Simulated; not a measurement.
# F6K2Ir, PBE: a self-consistent calculation at fixed positions

Program: an electronic-structure code (development build), plane waves with its own PAW datasets. The cell matches entry 1531415 of the Crystallography Open Database, at 1.007 times its volume per atom.

## Input

Lengths are in Å, energies in eV and positions fractional. Keys for the starting density, mixing and convergence are left out.

```yaml
crystal:
  lattice:
    - [5.80198, 0.0, 0.0]
    - [-2.90099, 5.024665, 0.0]
    - [0.0, 0.0, 4.661189]
  atoms:
    - { symbol: F, position: [0.1626, 0.8374, 0.226] }
    - { symbol: F, position: [0.1626, 0.3252, 0.226] }
    - { symbol: F, position: [0.6748, 0.8374, 0.226] }
    - { symbol: F, position: [0.8374, 0.1626, 0.774] }
    - { symbol: F, position: [0.3252, 0.1626, 0.774] }
    - { symbol: F, position: [0.8374, 0.6748, 0.774] }
    - { symbol: K, position: [0.3333, 0.6667, 0.7088] }
    - { symbol: K, position: [0.6667, 0.3333, 0.2912] }
    - { symbol: Ir, position: [0.0, 0.0, 0.0] }
kpoints:
  mp_grid: { grid: [4, 4, 4], shift: [0.0, 0.0, 0.5] }
magnetization:
  spin_polarized: false
scf:
  occupations: { method: fermi_dirac }
  lower_state_search: "off"
hamiltonian:
  pseudopotentials: { kind: paw }
  xc: pbe
basis:
  ecutwfc: 420
```

## Result

- Free energy: -19864.1569 eV per cell, -2207.1285 eV per atom (its zero depends on the PAW datasets)
- Energy extrapolated to zero smearing: -19864.0314 eV per cell
- Valence electrons: 77
- k-points at the start of the run: 20
- Spin: not polarised

Electrons near each atom are the smooth valence density's integral over a sphere (radii in Å: F 0.96, K 1.40, Ir 1.40). The spheres may overlap, only waves up to 11 Å⁻¹ are summed, and the values aren't ionic charges.

| Atom | Electrons |
|---|---|
| F 1 | 6.71 |
| F 2 | 6.71 |
| F 3 | 6.71 |
| F 4 | 6.71 |
| F 5 | 6.71 |
| F 6 | 6.71 |
| K 7 | 7.81 |
| K 8 | 7.81 |
| Ir 9 | 16.55 |

Long-wave Fourier components of the smooth valence density, as its integral over the cell times exp(-iG·r), in electrons:

| h k l | d, Å | Re | Im |
|---|---|---|---|
| 1 0 0 | 5.025 | 14.1 | 0.00 |
| 0 1 0 | 5.025 | 14.1 | 0.00 |
| 1 -1 0 | 5.025 | 14.1 | 0.00 |
| 0 0 1 | 4.661 | 15.3 | 0.00 |
| 0 1 1 | 3.417 | 13.2 | 0.00 |
| 0 1 -1 | 3.417 | 13.3 | 0.00 |
| 1 0 1 | 3.417 | 13.3 | 0.00 |
| 1 0 -1 | 3.417 | 13.2 | 0.00 |
| 1 -1 1 | 3.417 | 13.2 | 0.00 |
| 1 -1 -1 | 3.417 | 13.3 | 0.00 |
| 1 1 0 | 2.901 | 8.51 | 0.00 |
| 1 -2 0 | 2.901 | 8.51 | 0.00 |
| 2 -1 0 | 2.901 | 8.51 | 0.00 |
| 2 0 0 | 2.512 | -10.8 | 0.00 |

This state isn't known to be the ground state.
